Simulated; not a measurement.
# TeO2Pr2, r2SCAN: a self-consistent calculation at fixed positions

Program: an electronic-structure code (development build), plane waves with its own PAW datasets. The cell is a known structure type with other elements put in, at an estimated volume. It was generated, and needn't be a real material.

## Input

Lengths are in Å, energies in eV and positions fractional. Keys for the starting density, mixing and convergence are left out.

```yaml
crystal:
  lattice:
    - [0.0, 4.026406, 0.0]
    - [4.026406, 0.0, 0.0]
    - [2.013203, 2.013203, -6.378538]
  atoms:
    - { symbol: Te, position: [0.0, 0.0, 0.0] }
    - { symbol: O, position: [0.25, 0.75, 0.5] }
    - { symbol: O, position: [0.75, 0.25, 0.5] }
    - { symbol: Pr, position: [0.34045, 0.34045, 0.3191] }
    - { symbol: Pr, position: [0.65955, 0.65955, 0.6809] }
kpoints:
  mp_grid: { grid: [5, 5, 3], shift: [0.0, 0.0, 0.0] }
magnetization:
  spin_polarized: false
scf:
  occupations: { method: tetrahedron }
  lower_state_search: standard
hamiltonian:
  pseudopotentials: { kind: paw }
  xc: r2scan
basis:
  ecutwfc: 500
```

## Result

- Free energy: -22036.9611 eV per cell, -4407.3922 eV per atom (its zero depends on the PAW datasets)
- Valence electrons: 54
- k-points at the start of the run: 24
- Spin: not polarised

Electrons near each atom are the smooth valence density's integral over a sphere (radii in Å: Te 1.40, O 0.95, Pr 1.40). The spheres may overlap, only waves up to 11 Å⁻¹ are summed, and the values aren't ionic charges.

| Atom | Electrons |
|---|---|
| Te 1 | 14.22 |
| O 2 | 5.76 |
| O 3 | 5.76 |
| Pr 4 | 10.47 |
| Pr 5 | 10.47 |

Long-wave Fourier components of the smooth valence density, as its integral over the cell times exp(-iG·r), in electrons:

| h k l | d, Å | Re | Im |
|---|---|---|---|
| 0 0 1 | 6.378 | -6.11 | 0.00 |
| 0 1 0 | 3.840 | 3.37 | 0.00 |
| 0 1 1 | 3.840 | 3.40 | 0.00 |
| 1 0 0 | 3.840 | 3.37 | 0.00 |
| 1 0 1 | 3.840 | 3.40 | 0.00 |
| 0 0 2 | 3.189 | 11.5 | 0.00 |
| 0 1 2 | 2.924 | 20.0 | 0.00 |
| 0 1 -1 | 2.924 | 20.0 | 0.00 |
| 1 0 2 | 2.924 | 20.0 | 0.00 |
| 1 0 -1 | 2.924 | 20.0 | 0.00 |
| 1 1 1 | 2.847 | 10.5 | 0.00 |
| 1 -1 0 | 2.847 | 10.5 | 0.00 |
| 1 1 0 | 2.600 | 12.6 | 0.00 |
| 1 1 2 | 2.600 | 12.6 | 0.00 |

This state isn't known to be the ground state.
